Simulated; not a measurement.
# Nd2Ni2Mg10, r2SCAN: a self-consistent calculation at fixed positions

Program: an electronic-structure code (development build), plane waves with its own PAW datasets. The cell is a slab in vacuum. It was generated, and needn't be a real material.

## Input

Lengths are in Å, energies in eV and positions fractional. Keys for the starting density, mixing and convergence are left out.

```yaml
crystal:
  lattice:
    - [13.697201, 0.0, 0.0]
    - [0.054625, 4.326256, 0.0]
    - [0.0, 0.0, 21.35924371]
  atoms:
    - { symbol: Nd, position: [0.743438, 0.741744, 0.43100593] }
    - { symbol: Nd, position: [0.262657, 0.688495, 0.54948949] }
    - { symbol: Ni, position: [0.779462, 0.777096, 0.57860312] }
    - { symbol: Ni, position: [0.248723, 0.707943, 0.41254934] }
    - { symbol: Mg, position: [0.85862, 0.299298, 0.52280812] }
    - { symbol: Mg, position: [0.323411, 0.288285, 0.44721145] }
    - { symbol: Mg, position: [0.142798, 0.291497, 0.45135608] }
    - { symbol: Mg, position: [0.633893, 0.299649, 0.52020692] }
    - { symbol: Mg, position: [0.939947, 0.191717, 0.39795417] }
    - { symbol: Mg, position: [0.414328, 0.257333, 0.60204584] }
    - { symbol: Mg, position: [0.059675, 0.266908, 0.58055709] }
    - { symbol: Mg, position: [0.553033, 0.178536, 0.40070555] }
    - { symbol: Mg, position: [0.008764, 0.720015, 0.48680337] }
    - { symbol: Mg, position: [0.500224, 0.779927, 0.48574559] }
kpoints:
  mp_grid: { grid: [2, 4, 1], shift: [0.0, 0.0, 0.0] }
magnetization:
  spin_polarized: false
scf:
  occupations: { method: fermi_dirac }
hamiltonian:
  pseudopotentials: { kind: paw }
  xc: r2scan
efield:
  axis: 3
  dipole_correction: true
  amplitude: 0.237
basis:
  ecutwfc: 500
```

## Result

- Free energy: -45629.1103 eV per cell, -3259.2222 eV per atom (its zero depends on the PAW datasets)
- Energy extrapolated to zero smearing: -45628.6085 eV per cell
- Valence electrons: 164
- k-points at the start of the run: 6
- Spin: not polarised

Electrons near each atom are the smooth valence density's integral over a sphere (radii in Å: Nd 1.40, Ni 1.38, Mg 1.40). The spheres may overlap, only waves up to 11 Å⁻¹ are summed, and the values aren't ionic charges.

| Atom | Electrons |
|---|---|
| Nd 1 | 11.49 |
| Nd 2 | 11.52 |
| Ni 3 | 17.15 |
| Ni 4 | 17.45 |
| Mg 5 | 8.98 |
| Mg 6 | 9.20 |
| Mg 7 | 9.10 |
| Mg 8 | 8.89 |
| Mg 9 | 8.82 |
| Mg 10 | 8.77 |
| Mg 11 | 8.79 |
| Mg 12 | 8.86 |
| Mg 13 | 8.93 |
| Mg 14 | 8.90 |

Long-wave Fourier components of the smooth valence density, as its integral over the cell times exp(-iG·r), in electrons:

| h k l | d, Å | Re | Im |
|---|---|---|---|
| 0 0 1 | 21.359 | -147 | -8.79 |
| 1 0 0 | 13.696 | 3.74 | -4.11 |
| 1 0 1 | 11.529 | -10.2 | 3.76 |
| 1 0 -1 | 11.529 | 2.60 | 2.88 |
| 0 0 2 | 10.680 | 103 | 14.0 |
| 1 0 2 | 8.422 | 16.4 | -2.66 |
| 1 0 -2 | 8.422 | -8.71 | 0.39 |
| 0 0 3 | 7.120 | -47.6 | -14.1 |
| 2 0 0 | 6.848 | -23.7 | 6.42 |
| 2 0 1 | 6.521 | 15.5 | -3.94 |
| 2 0 -1 | 6.521 | 27.2 | -5.46 |
| 1 0 3 | 6.317 | -20.7 | 1.37 |
| 1 0 -3 | 6.317 | 14.2 | -5.19 |
| 2 0 2 | 5.765 | -4.86 | -0.87 |

This state isn't known to be the ground state.
